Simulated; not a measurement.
# GeLuAu, r2SCAN: a self-consistent calculation at fixed positions

Program: an electronic-structure code (development build), plane waves with its own PAW datasets. The cell is a known structure type with other elements put in, at an estimated volume. It was generated, and needn't be a real material.

## Input

Lengths are in Å, energies in eV and positions fractional. Keys for the starting density, mixing and convergence are left out.

```yaml
crystal:
  lattice:
    - [0.0, 3.110344, 3.110344]
    - [3.110344, 0.0, 3.110344]
    - [3.110344, 3.110344, 0.0]
  atoms:
    - { symbol: Ge, position: [0.0, 0.0, 0.0] }
    - { symbol: Lu, position: [0.5, 0.5, 0.5] }
    - { symbol: Au, position: [0.25, 0.25, 0.25] }
kpoints:
  mp_grid: { grid: [5, 5, 5], shift: [0.0, 0.0, 0.0] }
magnetization:
  spin_polarized: false
scf:
  occupations: { method: fermi_dirac }
  lower_state_search: "off"
hamiltonian:
  pseudopotentials: { kind: paw }
  xc: r2scan
basis:
  ecutwfc: 500
```

## Result

- Free energy: -32212.2913 eV per cell, -10737.4304 eV per atom (its zero depends on the PAW datasets)
- Energy extrapolated to zero smearing: -32212.2879 eV per cell
- Valence electrons: 58
- k-points at the start of the run: 10
- Spin: not polarised

Electrons near each atom are the smooth valence density's integral over a sphere (radii in Å: Ge 1.40, Lu 1.40, Au 1.40). The spheres may overlap, only waves up to 11 Å⁻¹ are summed, and the values aren't ionic charges.

| Atom | Electrons |
|---|---|
| Ge 1 | 13.09 |
| Lu 2 | 23.11 |
| Au 3 | 18.19 |

Long-wave Fourier components of the smooth valence density, as the integral over the cell of the density times exp(-iG·r), in electrons:

| h k l | d, Å | Re | Im |
|---|---|---|---|
| 0 0 1 | 3.591 | -8.23 | -13.5 |
| 0 1 0 | 3.591 | -8.23 | -13.5 |
| 1 0 0 | 3.591 | -8.23 | -13.5 |
| 1 1 1 | 3.591 | -8.23 | 13.5 |
| 0 1 1 | 3.110 | 15.4 | 0.00 |
| 1 0 1 | 3.110 | 15.4 | 0.00 |
| 1 1 0 | 3.110 | 15.4 | 0.00 |
| 0 1 -1 | 2.199 | 29.7 | 0.00 |
| 1 0 -1 | 2.199 | 29.7 | 0.00 |
| 1 1 2 | 2.199 | 29.7 | 0.00 |
| 1 2 1 | 2.199 | 29.7 | 0.00 |
| 1 -1 0 | 2.199 | 29.7 | 0.00 |
| 2 1 1 | 2.199 | 29.7 | 0.00 |
| 0 1 2 | 1.876 | -4.84 | 6.14 |

This state isn't known to be the ground state.
